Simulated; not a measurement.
# Cu4S6Sn2Rh, PBE +U: a self-consistent calculation at fixed positions

Program: an electronic-structure code (development build), plane waves with its own PAW datasets. The cell is a crystal's, with a point defect. It was generated, and needn't be a real material.

## Input

Lengths are in Å, energies in eV and positions fractional. Keys for the starting density, mixing and convergence are left out.

```yaml
crystal:
  lattice:
    - [6.73454, -0.136123, -0.047465]
    - [3.485296, -6.087385, 0.114538]
    - [2.284733, 0.105424, -6.203262]
  atoms:
    - { symbol: Cu, position: [0.240503, 0.4964, 0.51111], spin: 1.0 }
    - { symbol: Cu, position: [0.777499, 0.495179, 0.994107], spin: 1.0 }
    - { symbol: Cu, position: [0.35954, 0.177492, 0.030987], spin: 1.0 }
    - { symbol: Cu, position: [0.553316, 0.828887, 0.546472], spin: 1.0 }
    - { symbol: S, position: [0.744481, 0.171076, 0.906549] }
    - { symbol: S, position: [0.958865, 0.853883, 0.368148] }
    - { symbol: S, position: [0.608106, 0.524622, 0.370934] }
    - { symbol: S, position: [0.121218, 0.478421, 0.892874] }
    - { symbol: S, position: [0.477718, 0.812471, 0.879969] }
    - { symbol: S, position: [0.266687, 0.175355, 0.402917] }
    - { symbol: Sn, position: [0.103015, 0.82577, 0.978072] }
    - { symbol: Sn, position: [0.910682, 0.162813, 0.524134] }
    - { symbol: Rh, position: [0.83456, 0.810528, 0.732021], spin: -1.34 }
kpoints:
  mp_grid: { grid: [4, 3, 3], shift: [0.5, 0.5, 0.5] }
magnetization:
  spin_polarized: true
scf:
  occupations: { method: fermi_dirac, width: 0.0202 }
  lower_state_search: "off"
hamiltonian:
  pseudopotentials: { kind: paw }
  xc: pbe
  hubbard:
    projectors: all-electron-ortho-atomic
    sites: [{ species: Cu, l: d, u_eff: 2.78 }]
basis:
  ecutwfc: 420
```

## Result

- Free energy: -50363.4430 eV per cell, -3874.1110 eV per atom (its zero depends on the PAW datasets)
- Valence electrons: 157
- Spin: collinear
- Total spin moment of the cell: about -0.6 μB

Electrons near each atom are the smooth valence density's integral over a sphere (radii in Å: Cu 1.40, S 1.32, Sn 1.40, Rh 1.40). The spheres may overlap, only waves up to 11 Å⁻¹ are summed, and the values aren't ionic charges. The spin moments are the program's own, from other spheres that don't overlap.

| Atom | Electrons | Spin moment, μB |
|---|---|---|
| Cu 1 | 18.58 | -0.03 |
| Cu 2 | 18.79 | -0.04 |
| Cu 3 | 18.65 | -0.03 |
| Cu 4 | 18.77 | -0.02 |
| S 5 | 5.44 | -0.02 |
| S 6 | 5.62 | -0.02 |
| S 7 | 5.31 | -0.01 |
| S 8 | 5.60 | -0.03 |
| S 9 | 5.79 | -0.03 |
| S 10 | 5.47 | -0.01 |
| Sn 11 | 12.41 | 0.00 |
| Sn 12 | 12.45 | 0.00 |
| Rh 13 | 16.63 | -0.26 |

Long-wave Fourier components of the smooth valence density, as its integral over the cell times exp(-iG·r), in electrons:

| h k l | d, Å | Re | Im |
|---|---|---|---|
| 0 0 1 | 6.182 | -0.52 | 21.1 |
| 0 1 0 | 6.011 | -2.36 | 12.9 |
| 1 1 0 | 5.705 | -22.5 | 3.63 |
| 1 0 0 | 5.458 | 1.74 | 4.07 |
| 1 1 1 | 4.999 | -12.2 | -17.4 |
| 1 0 1 | 4.982 | -11.0 | 9.41 |
| 0 1 -1 | 4.416 | 16.6 | -17.7 |
| 0 1 1 | 4.210 | -21.0 | -7.39 |
| 1 1 -1 | 3.682 | 2.56 | -2.05 |
| 1 0 -1 | 3.554 | 17.8 | -1.05 |
| 1 2 0 | 3.466 | -4.35 | -0.58 |
| 2 1 1 | 3.320 | 0.47 | -12.3 |
| 1 -1 0 | 3.301 | 11.5 | 1.16 |
| 1 2 1 | 3.243 | 22.4 | 66.2 |

This state isn't known to be the ground state.
